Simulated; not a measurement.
# Cu3KO2, r2SCAN +U with spin-orbit coupling: a self-consistent calculation at fixed positions

Program: an electronic-structure code (development build), plane waves with its own PAW datasets. The cell is a known structure type with other elements put in, then strained and with its atoms displaced. It was generated, and needn't be a real material.

## Input

Lengths are in Å, energies in eV and positions fractional. Keys for the starting density, mixing and convergence are left out.

```yaml
crystal:
  lattice:
    - [0.047341, 4.036512, -0.056903]
    - [3.917727, 0.047341, 0.105983]
    - [1.849155, 2.113539, -4.828787]
  atoms:
    - { symbol: Cu, position: [0.001226, 0.013249, 0.989217], spin: 1, spin_axis: [0.33103, 0.37836, -0.86444] }
    - { symbol: K, position: [0.58185, 0.580123, 0.843799] }
    - { symbol: Cu, position: [0.27119, 0.766254, 0.465652], spin: 1, spin_axis: [0.33103, 0.37836, -0.86444] }
    - { symbol: Cu, position: [0.786707, 0.249893, 0.465182], spin: 1, spin_axis: [0.33103, 0.37836, -0.86444] }
    - { symbol: O, position: [0.815667, 0.82307, 0.330231] }
    - { symbol: O, position: [0.167416, 0.157738, 0.674986] }
kpoints:
  mp_grid: { grid: [5, 5, 4], shift: [0.5, 0.0, 0.5] }
magnetization:
  noncollinear: true
  spin_orbit: true
scf:
  occupations: { method: fermi_dirac, width: 0.016 }
hamiltonian:
  pseudopotentials: { kind: paw_fr }
  xc: r2scan
  hubbard:
    projectors: all-electron-ortho-atomic
    sites: [{ species: Cu, l: d, u_eff: 1.89 }]
basis:
  ecutwfc: 500
```

## Result

- Free energy: -22562.5531 eV per cell, -3760.4255 eV per atom (its zero depends on the PAW datasets)
- Energy extrapolated to zero smearing: -22562.5531 eV per cell
- Valence electrons: 78
- k-points at the start of the run: 100
- Spin: spinor wavefunctions, with every site's spin moment under 0.01 μB

Electrons near each atom are the smooth valence density's integral over a sphere (radii in Å: Cu 1.40, K 1.40, O 0.95). The spheres may overlap, only waves up to 11 Å⁻¹ are summed, and the values aren't ionic charges.

| Atom | Electrons |
|---|---|
| Cu 1 | 20.88 |
| K 2 | 8.08 |
| Cu 3 | 18.56 |
| Cu 4 | 18.56 |
| O 5 | 5.84 |
| O 6 | 5.96 |

Eigenvalues of the Hubbard occupation matrices (spin and orbital together):

- Cu 1 3d: 0.80 0.80 0.99 0.99 0.99 0.99 1.00 1.00 1.00 1.00
- Cu 3 3d: 0.97 0.97 0.99 0.99 0.99 0.99 0.99 0.99 1.00 1.00
- Cu 4 3d: 0.97 0.97 0.99 0.99 0.99 0.99 0.99 0.99 1.00 1.00

Long-wave Fourier components of the smooth valence density, as its integral over the cell times exp(-iG·r), in electrons:

| h k l | d, Å | Re | Im |
|---|---|---|---|
| 0 0 1 | 4.846 | -17.5 | -0.32 |
| 1 0 1 | 3.765 | 14.8 | -1.57 |
| 0 1 0 | 3.699 | 17.1 | 1.74 |
| 1 0 0 | 3.686 | 16.6 | 2.72 |
| 0 1 1 | 3.561 | 14.1 | -2.93 |
| 1 1 1 | 2.844 | -1.06 | 0.76 |
| 1 -1 0 | 2.774 | -0.75 | 4.63 |
| 0 1 -1 | 2.561 | 3.72 | 1.97 |
| 1 0 2 | 2.559 | 6.16 | -2.36 |
| 1 0 -1 | 2.486 | 3.96 | 3.10 |
| 1 1 0 | 2.474 | 36.9 | -11.3 |
| 1 -1 1 | 2.472 | 38.4 | 7.62 |
| 1 1 2 | 2.433 | 38.3 | 8.91 |
| 0 1 2 | 2.427 | 6.38 | -2.96 |

This state isn't known to be the ground state.
